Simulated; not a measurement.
# Pb4Se4, PBE: a self-consistent calculation at fixed positions

Program: an electronic-structure code (development build), plane waves with its own PAW datasets. The cell is strained, with displaced atoms. It was generated, and needn't be a real material.

## Input

Lengths are in Å, energies in eV and positions fractional. Keys for the starting density, mixing and convergence are left out.

```yaml
crystal:
  lattice:
    - [-3.03161, -0.039623, 3.029878]
    - [3.085556, -6.348777, 3.163071]
    - [3.14772, 6.331695, 3.066742]
  atoms:
    - { symbol: Pb, position: [0.013854, 0.997136, 0.992135] }
    - { symbol: Pb, position: [0.042722, 0.531477, 0.551799] }
    - { symbol: Pb, position: [0.426402, 0.983349, 0.488249] }
    - { symbol: Pb, position: [0.463877, 0.481732, 0.972448] }
    - { symbol: Se, position: [0.972394, 0.249764, 0.741007] }
    - { symbol: Se, position: [0.071605, 0.747493, 0.272387] }
    - { symbol: Se, position: [0.522454, 0.243053, 0.268843] }
    - { symbol: Se, position: [0.515212, 0.775883, 0.767678] }
kpoints:
  mp_grid: { grid: [4, 3, 3], shift: [0.0, 0.5, 0.5] }
magnetization:
  spin_polarized: false
scf:
  occupations: { method: fermi_dirac }
  lower_state_search: "off"
hamiltonian:
  pseudopotentials: { kind: paw }
  xc: pbe
basis:
  ecutwfc: 420
```

## Result

- Free energy: -69505.3918 eV per cell, -8688.1740 eV per atom (its zero depends on the PAW datasets)
- Energy extrapolated to zero smearing: -69505.3866 eV per cell
- Valence electrons: 120
- k-points at the start of the run: 19
- Spin: not polarised

Electrons near each atom are the smooth valence density's integral over a sphere (radii in Å: Pb 1.40, Se 1.40). The spheres may overlap, only waves up to 11 Å⁻¹ are summed, and the values aren't ionic charges.

| Atom | Electrons |
|---|---|
| Pb 1 | 11.86 |
| Pb 2 | 11.86 |
| Pb 3 | 11.98 |
| Pb 4 | 11.86 |
| Se 5 | 14.97 |
| Se 6 | 15.05 |
| Se 7 | 14.88 |
| Se 8 | 15.03 |

Long-wave Fourier components of the smooth valence density, as its integral over the cell times exp(-iG·r), in electrons:

| h k l | d, Å | Re | Im |
|---|---|---|---|
| 0 1 0 | 7.249 | 3.12 | 2.24 |
| 0 0 1 | 7.223 | -2.59 | 5.73 |
| 0 1 -1 | 6.339 | -0.09 | 1.58 |
| 0 1 1 | 4.406 | -0.43 | -5.27 |
| 1 0 0 | 4.286 | -0.48 | -10.4 |
| 0 2 -1 | 3.817 | 8.08 | -0.07 |
| 0 1 -2 | 3.805 | 3.48 | -2.98 |
| 1 1 0 | 3.705 | 7.15 | 0.98 |
| 1 0 -1 | 3.703 | 4.01 | 0.68 |
| 1 -1 0 | 3.673 | -10.2 | -1.08 |
| 1 0 1 | 3.668 | -7.99 | 7.24 |
| 0 2 0 | 3.625 | -13.9 | 3.15 |
| 0 0 2 | 3.612 | -14.7 | 7.33 |
| 1 1 -1 | 3.581 | -14.0 | 6.91 |

This state isn't known to be the ground state.
